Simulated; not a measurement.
# S4C4Br2N4, a composed functional: a self-consistent calculation at fixed positions

Program: an electronic-structure code (development build), plane waves with its own PAW datasets. The cell is a known structure type with other elements put in, then strained and with its atoms displaced. It was generated, and needn't be a real material.

## Input

Lengths are in Å, energies in eV and positions fractional. Keys for the starting density, mixing and convergence are left out.

```yaml
crystal:
  lattice:
    - [4.878807, 3.269138, -0.00232]
    - [4.863107, -3.24596, 0.016376]
    - [0.332141, 0.024378, -8.237701]
  atoms:
    - { symbol: S, position: [0.237564, 0.334574, 0.814681] }
    - { symbol: S, position: [0.633788, 0.759531, 0.676371] }
    - { symbol: S, position: [0.768137, 0.648239, 0.158414] }
    - { symbol: S, position: [0.344981, 0.231374, 0.321123] }
    - { symbol: C, position: [0.522303, 0.242177, 0.888367] }
    - { symbol: C, position: [0.744477, 0.489178, 0.600682] }
    - { symbol: C, position: [0.47773, 0.779658, 0.113113] }
    - { symbol: C, position: [0.26278, 0.532399, 0.391931] }
    - { symbol: Br, position: [0.117592, 0.87499, 0.76233] }
    - { symbol: Br, position: [0.878976, 0.116229, 0.2324] }
    - { symbol: "N", position: [0.738521, 0.171224, 0.941365] }
    - { symbol: "N", position: [0.81871, 0.29629, 0.553071] }
    - { symbol: "N", position: [0.300747, 0.814343, 0.050137] }
    - { symbol: "N", position: [0.150802, 0.74705, 0.450547] }
kpoints:
  mp_grid: { grid: [4, 4, 3], shift: [0.5, 0.0, 0.5] }
magnetization:
  spin_polarized: false
scf:
  occupations: { method: fermi_dirac }
  lower_state_search: "off"
hamiltonian:
  pseudopotentials: { kind: paw }
  xc: { exchange: { pbe: 0.67, rpbe: 0.33 }, correlation: pbe }
basis:
  ecutwfc: 420
```

## Result

- Free energy: -11714.3546 eV per cell, -836.7396 eV per atom (its zero depends on the PAW datasets)
- Energy extrapolated to zero smearing: -11714.1780 eV per cell
- Valence electrons: 74
- k-points at the start of the run: 24
- Spin: not polarised

Electrons near each atom are the smooth valence density's integral over a sphere (radii in Å: S 1.32, C 1.06, Br 1.40, N 1.02). The spheres may overlap, only waves up to 11 Å⁻¹ are summed, and the values aren't ionic charges.

| Atom | Electrons |
|---|---|
| S 1 | 5.39 |
| S 2 | 5.57 |
| S 3 | 5.49 |
| S 4 | 5.27 |
| C 5 | 4.45 |
| C 6 | 5.14 |
| C 7 | 5.07 |
| C 8 | 4.33 |
| Br 9 | 5.73 |
| Br 10 | 5.71 |
| N 11 | 5.00 |
| N 12 | 5.36 |
| N 13 | 5.36 |
| N 14 | 4.96 |

Long-wave Fourier components of the smooth valence density, as its integral over the cell times exp(-iG·r), in electrons:

| h k l | d, Å | Re | Im |
|---|---|---|---|
| 0 0 1 | 8.238 | 1.15 | 0.59 |
| 1 0 0 | 5.426 | -1.14 | 0.42 |
| 0 1 0 | 5.403 | 0.20 | 0.74 |
| 1 1 0 | 4.867 | 9.96 | -1.58 |
| 1 0 1 | 4.587 | -8.16 | 0.21 |
| 0 1 1 | 4.553 | 9.83 | -0.56 |
| 0 1 -1 | 4.484 | 6.06 | 0.60 |
| 1 0 -1 | 4.477 | -4.90 | 0.52 |
| 1 1 1 | 4.264 | 0.01 | 0.06 |
| 1 1 -1 | 4.121 | -0.44 | -0.41 |
| 0 0 2 | 4.119 | -1.70 | -0.89 |
| 1 0 2 | 3.323 | 10.9 | 2.03 |
| 0 1 2 | 3.303 | 9.01 | 2.21 |
| 1 -1 0 | 3.257 | -5.55 | -0.67 |

This state isn't known to be the ground state.
